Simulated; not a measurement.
# Cl2Yb2O2, LDA +U: a self-consistent calculation at fixed positions

Program: an electronic-structure code (development build), plane waves with its own PAW datasets. The cell is a known structure type with other elements put in, then strained and with its atoms displaced. It was generated, and needn't be a real material.

## Input

Lengths are in Å, energies in eV and positions fractional. Keys for the starting density, mixing and convergence are left out.

```yaml
crystal:
  lattice:
    - [3.900647, -0.066822, -0.041024]
    - [-0.066822, 4.031037, -0.094957]
    - [-0.068802, -0.159256, 6.703827]
  atoms:
    - { symbol: Cl, position: [0.261166, 0.293907, 0.633247] }
    - { symbol: Cl, position: [0.801387, 0.736035, 0.331593] }
    - { symbol: Yb, position: [0.307578, 0.334392, 0.175355], spin: 1, spin_axis: [-0.01026, -0.02375, 0.99967] }
    - { symbol: Yb, position: [0.744104, 0.728856, 0.851968], spin: -1, spin_axis: [-0.01026, -0.02375, 0.99967] }
    - { symbol: O, position: [0.281381, 0.772489, 0.983667] }
    - { symbol: O, position: [0.768433, 0.278162, 0.00805] }
kpoints:
  mp_grid: { grid: [5, 5, 3], shift: [0.5, 0.0, 0.0] }
magnetization:
  noncollinear: true
  spin_orbit: false
scf:
  occupations: { method: fermi_dirac }
hamiltonian:
  pseudopotentials: { kind: paw }
  xc: lda
  hubbard:
    projectors: all-electron-ortho-atomic
    sites: [{ species: Yb, l: f, u_eff: 2.33 }]
basis:
  ecutwfc: 420
```

## Result

- Free energy: -30329.1450 eV per cell, -5054.8575 eV per atom (its zero depends on the PAW datasets)
- Energy extrapolated to zero smearing: -30329.0922 eV per cell
- Valence electrons: 74
- k-points at the start of the run: 75
- Spin: spinor wavefunctions
- Total spin moment of the cell: about (0.0, 0.0, -0.1) μB

Electrons near each atom are the smooth valence density's integral over a sphere (radii in Å: Cl 1.28, Yb 1.40, O 0.95). The spheres may overlap, only waves up to 11 Å⁻¹ are summed, and the values aren't ionic charges. The spin moments are the program's own, under a smooth weight round each atom that overlaps its neighbours', so an atom can show some of a neighbour's spin and they needn't add up to the total.

| Atom | Electrons | Spin moment (x, y, z), μB |
|---|---|---|
| Cl 1 | 6.18 | 0.00, 0.00, 0.00 |
| Cl 2 | 6.23 | 0.00, 0.00, 0.01 |
| Yb 3 | 22.05 | -0.01, -0.02, 0.73 |
| Yb 4 | 22.18 | 0.01, 0.02, -0.80 |
| O 5 | 5.70 | 0.00, 0.00, -0.03 |
| O 6 | 5.69 | 0.00, 0.00, 0.01 |

Eigenvalues of the Hubbard occupation matrices (spin and orbital together):

- Yb 3 4f: 0.27 1.00 1.00 1.00 1.00 1.00 1.00 1.00 1.00 1.00 1.00 1.00 1.00 1.00
- Yb 4 4f: 0.21 0.99 1.00 1.00 1.00 1.00 1.00 1.00 1.00 1.00 1.00 1.00 1.00 1.00

Long-wave Fourier components of the smooth valence density, as its integral over the cell times exp(-iG·r), in electrons:

| h k l | d, Å | Re | Im |
|---|---|---|---|
| 0 0 1 | 6.697 | 27.1 | -2.43 |
| 0 1 0 | 4.026 | -14.0 | 2.58 |
| 1 0 0 | 3.898 | -6.54 | 0.99 |
| 0 1 -1 | 3.526 | 17.0 | -1.43 |
| 1 0 -1 | 3.402 | 17.3 | 0.47 |
| 0 1 1 | 3.380 | -26.0 | 9.81 |
| 0 0 2 | 3.349 | -8.08 | 2.56 |
| 1 0 1 | 3.337 | -25.2 | 7.42 |
| 1 -1 0 | 2.850 | 28.7 | 0.48 |
| 1 1 0 | 2.753 | -22.7 | 8.52 |
| 1 -1 1 | 2.639 | 6.25 | -1.26 |
| 0 1 -2 | 2.637 | 36.3 | -2.79 |
| 1 -1 -1 | 2.606 | 2.36 | 2.09 |
| 1 1 -1 | 2.591 | -14.5 | 3.04 |

This state isn't known to be the ground state.
